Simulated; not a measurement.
# Tl2HgSnAs4, PBE: a self-consistent calculation at fixed positions

Program: an electronic-structure code (development build), plane waves with its own PAW datasets. The cell is a known structure type with other elements put in, at an estimated volume. It was generated, and needn't be a real material.

## Input

Lengths are in Å, energies in eV and positions fractional. Keys for the starting density, mixing and convergence are left out.

```yaml
crystal:
  lattice:
    - [-3.894271, 3.894271, 3.319197]
    - [3.894271, -3.894271, 3.319197]
    - [3.894271, 3.894271, -3.319197]
  atoms:
    - { symbol: Tl, position: [0.5, 0.0, 0.5] }
    - { symbol: Tl, position: [0.0, 0.5, 0.5] }
    - { symbol: Hg, position: [0.5, 0.5, 0.0] }
    - { symbol: Sn, position: [0.0, 0.0, 0.0] }
    - { symbol: As, position: [0.42321, 0.42321, 0.36514] }
    - { symbol: As, position: [0.57679, 0.94193, 0.0] }
    - { symbol: As, position: [0.05807, 0.05807, 0.63486] }
    - { symbol: As, position: [0.94193, 0.57679, 0.0] }
kpoints:
  mp_grid: { grid: [4, 4, 3], shift: [0.5, 0.5, 0.0] }
magnetization:
  spin_polarized: false
scf:
  occupations: { method: methfessel_paxton, width: 0.0811 }
  lower_state_search: "off"
hamiltonian:
  pseudopotentials: { kind: paw }
  xc: pbe
basis:
  ecutwfc: 420
```

## Result

- Free energy: -62147.9643 eV per cell, -7768.4955 eV per atom (its zero depends on the PAW datasets)
- Energy extrapolated to zero smearing: -62147.9635 eV per cell
- Valence electrons: 120
- k-points at the start of the run: 16
- Spin: not polarised

Electrons near each atom are the smooth valence density's integral over a sphere (radii in Å: Tl 1.40, Hg 1.40, Sn 1.40, As 1.40). The spheres may overlap, only waves up to 11 Å⁻¹ are summed, and the values aren't ionic charges.

| Atom | Electrons |
|---|---|
| Tl 1 | 11.19 |
| Tl 2 | 11.19 |
| Hg 3 | 18.70 |
| Sn 4 | 12.45 |
| As 5 | 13.89 |
| As 6 | 13.89 |
| As 7 | 13.90 |
| As 8 | 13.89 |

Long-wave Fourier components of the smooth valence density, as its integral over the cell times exp(-iG·r), in electrons:

| h k l | d, Å | Re | Im |
|---|---|---|---|
| 0 0 1 | 5.507 | 16.5 | 0.00 |
| 1 -1 0 | 5.507 | 16.5 | 0.00 |
| 1 0 -1 | 5.052 | -4.27 | 0.00 |
| 0 1 0 | 5.052 | -4.26 | 0.00 |
| 0 1 -1 | 5.052 | -4.27 | 0.00 |
| 1 0 0 | 5.052 | -4.26 | 0.00 |
| 1 -1 -1 | 3.894 | 11.4 | 0.00 |
| 1 -1 1 | 3.894 | 11.4 | 0.00 |
| 1 1 -1 | 3.319 | -4.84 | 0.00 |
| 0 1 1 | 3.084 | -5.08 | 27.8 |
| 0 1 -2 | 3.084 | -5.08 | 27.8 |
| 1 0 1 | 3.084 | -5.08 | 27.8 |
| 1 0 -2 | 3.084 | -5.08 | 27.8 |
| 1 -2 0 | 3.084 | -5.08 | 27.8 |

This state isn't known to be the ground state.
